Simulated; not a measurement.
# Si6N8, a composed functional: a self-consistent calculation at fixed positions

Program: an electronic-structure code (development build), plane waves with its own PAW datasets. The cell matches entry 2102554 of the Crystallography Open Database, at 1.006 times its volume per atom.

## Input

Lengths are in Å, energies in eV and positions fractional. Keys for the starting density, mixing and convergence are left out.

```yaml
crystal:
  lattice:
    - [7.616474, 0.0, 0.0]
    - [-3.808237, 6.596065, 0.0]
    - [0.0, 0.0, 2.911533]
  atoms:
    - { symbol: Si, position: [0.76848, 0.17456, 0.25] }
    - { symbol: Si, position: [0.59392, 0.76848, 0.75] }
    - { symbol: Si, position: [0.82544, 0.59392, 0.25] }
    - { symbol: Si, position: [0.23152, 0.82544, 0.75] }
    - { symbol: Si, position: [0.40608, 0.23152, 0.25] }
    - { symbol: Si, position: [0.17456, 0.40608, 0.75] }
    - { symbol: "N", position: [0.0305, 0.33025, 0.25] }
    - { symbol: "N", position: [0.70025, 0.0305, 0.75] }
    - { symbol: "N", position: [0.66975, 0.70025, 0.25] }
    - { symbol: "N", position: [0.9695, 0.66975, 0.75] }
    - { symbol: "N", position: [0.29975, 0.9695, 0.25] }
    - { symbol: "N", position: [0.33025, 0.29975, 0.75] }
    - { symbol: "N", position: [0.66666, 0.33333, 0.25] }
    - { symbol: "N", position: [0.33333, 0.66666, 0.75] }
kpoints:
  mp_grid: { grid: [3, 3, 6], shift: [0.0, 0.0, 0.5] }
magnetization:
  spin_polarized: false
scf:
  occupations: { method: gaussian, width: 0.0593 }
  lower_state_search: "off"
hamiltonian:
  pseudopotentials: { kind: paw }
  xc: { exchange: { pbe: 0.87, b88: 0.13 }, correlation: pbe }
basis:
  ecutwfc: 420
```

## Result

- Free energy: -6904.9413 eV per cell, -493.2101 eV per atom (its zero depends on the PAW datasets)
- Energy extrapolated to zero smearing: -6904.9413 eV per cell
- Valence electrons: 64
- k-points at the start of the run: 9
- Spin: not polarised

Electrons near each atom are the smooth valence density's integral over a sphere (radii in Å: Si 1.40, N 1.02). The spheres may overlap, only waves up to 11 Å⁻¹ are summed, and the values aren't ionic charges.

| Atom | Electrons |
|---|---|
| Si 1 | 5.64 |
| Si 2 | 5.64 |
| Si 3 | 5.64 |
| Si 4 | 5.64 |
| Si 5 | 5.64 |
| Si 6 | 5.64 |
| N 7 | 5.34 |
| N 8 | 5.34 |
| N 9 | 5.34 |
| N 10 | 5.34 |
| N 11 | 5.34 |
| N 12 | 5.34 |
| N 13 | 5.36 |
| N 14 | 5.36 |

Long-wave Fourier components of the smooth valence density, as its integral over the cell times exp(-iG·r), in electrons:

| h k l | d, Å | Re | Im |
|---|---|---|---|
| 0 1 0 | 6.596 | -4.41 | 0.00 |
| 1 0 0 | 6.596 | -4.41 | 0.00 |
| 1 -1 0 | 6.596 | -4.41 | 0.00 |
| 1 1 0 | 3.808 | -5.39 | 0.00 |
| 1 -2 0 | 3.808 | -5.39 | 0.00 |
| 2 -1 0 | 3.808 | -5.39 | 0.00 |
| 0 2 0 | 3.298 | -9.75 | 0.00 |
| 2 0 0 | 3.298 | -9.75 | 0.00 |
| 2 -2 0 | 3.298 | -9.75 | 0.00 |
| 0 1 1 | 2.664 | -5.58 | 0.00 |
| 0 1 -1 | 2.664 | 5.58 | 0.00 |
| 1 0 1 | 2.664 | 5.58 | 0.00 |
| 1 0 -1 | 2.664 | -5.58 | 0.00 |
| 1 -1 1 | 2.664 | -5.58 | 0.00 |

This state isn't known to be the ground state.
